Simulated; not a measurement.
# Li3BrFMn, PBE: a self-consistent calculation at fixed positions

Program: an electronic-structure code (development build), plane waves with its own PAW datasets. The cell is a crystal's, with a point defect. It was generated, and needn't be a real material.

## Input

Lengths are in Å, energies in eV and positions fractional. Keys for the starting density, mixing and convergence are left out.

```yaml
crystal:
  lattice:
    - [4.389561, 0.077802, -0.184575]
    - [0.077802, 4.621183, -0.087371]
    - [-0.184575, -0.087371, 4.45618]
  atoms:
    - { symbol: Li, position: [0.501607, 0.994787, 0.995222] }
    - { symbol: Li, position: [0.998964, 0.505091, 0.993216] }
    - { symbol: Li, position: [0.000761, 0.984959, 0.495565] }
    - { symbol: Br, position: [0.501666, 0.498594, 0.492741] }
    - { symbol: F, position: [0.994258, 0.993868, 0.996612] }
    - { symbol: Mn, position: [0.541343, 0.986159, 0.462155] }
kpoints:
  mp_grid: { grid: [4, 4, 4], shift: [0.5, 0.0, 0.0] }
magnetization:
  spin_polarized: false
scf:
  occupations: { method: fermi_dirac }
  lower_state_search: "off"
hamiltonian:
  pseudopotentials: { kind: paw }
  xc: pbe
basis:
  ecutwfc: 420
```

## Result

- Free energy: -8103.1019 eV per cell, -1350.5170 eV per atom (its zero depends on the PAW datasets)
- Energy extrapolated to zero smearing: -8102.9958 eV per cell
- Valence electrons: 38
- k-points at the start of the run: 32
- Spin: not polarised

Electrons near each atom are the smooth valence density's integral over a sphere (radii in Å: Li 1.40, Br 1.40, F 0.96, Mn 1.40). The spheres may overlap, only waves up to 11 Å⁻¹ are summed, and the values aren't ionic charges.

| Atom | Electrons |
|---|---|
| Li 1 | 3.19 |
| Li 2 | 2.38 |
| Li 3 | 3.29 |
| Br 4 | 6.25 |
| F 5 | 6.65 |
| Mn 6 | 14.83 |

Long-wave Fourier components of the smooth valence density, as its integral over the cell times exp(-iG·r), in electrons:

| h k l | d, Å | Re | Im |
|---|---|---|---|
| 0 1 0 | 4.617 | 16.9 | 1.70 |
| 0 0 1 | 4.442 | -8.41 | -2.97 |
| 1 0 0 | 4.377 | -8.26 | 3.54 |
| 0 1 -1 | 3.261 | -3.87 | 1.65 |
| 1 0 -1 | 3.255 | 16.6 | -5.26 |
| 1 1 0 | 3.228 | -3.86 | 2.46 |
| 0 1 1 | 3.144 | -3.44 | -3.09 |
| 1 -1 0 | 3.126 | -3.37 | 3.42 |
| 1 0 1 | 2.997 | 16.9 | 0.19 |
| 1 1 -1 | 2.726 | 6.70 | -3.53 |
| 1 -1 -1 | 2.599 | 5.82 | -4.91 |
| 1 -1 1 | 2.517 | 7.31 | -0.97 |
| 1 1 1 | 2.511 | 7.32 | 0.69 |
| 0 2 0 | 2.308 | 19.5 | 2.23 |

This state isn't known to be the ground state.
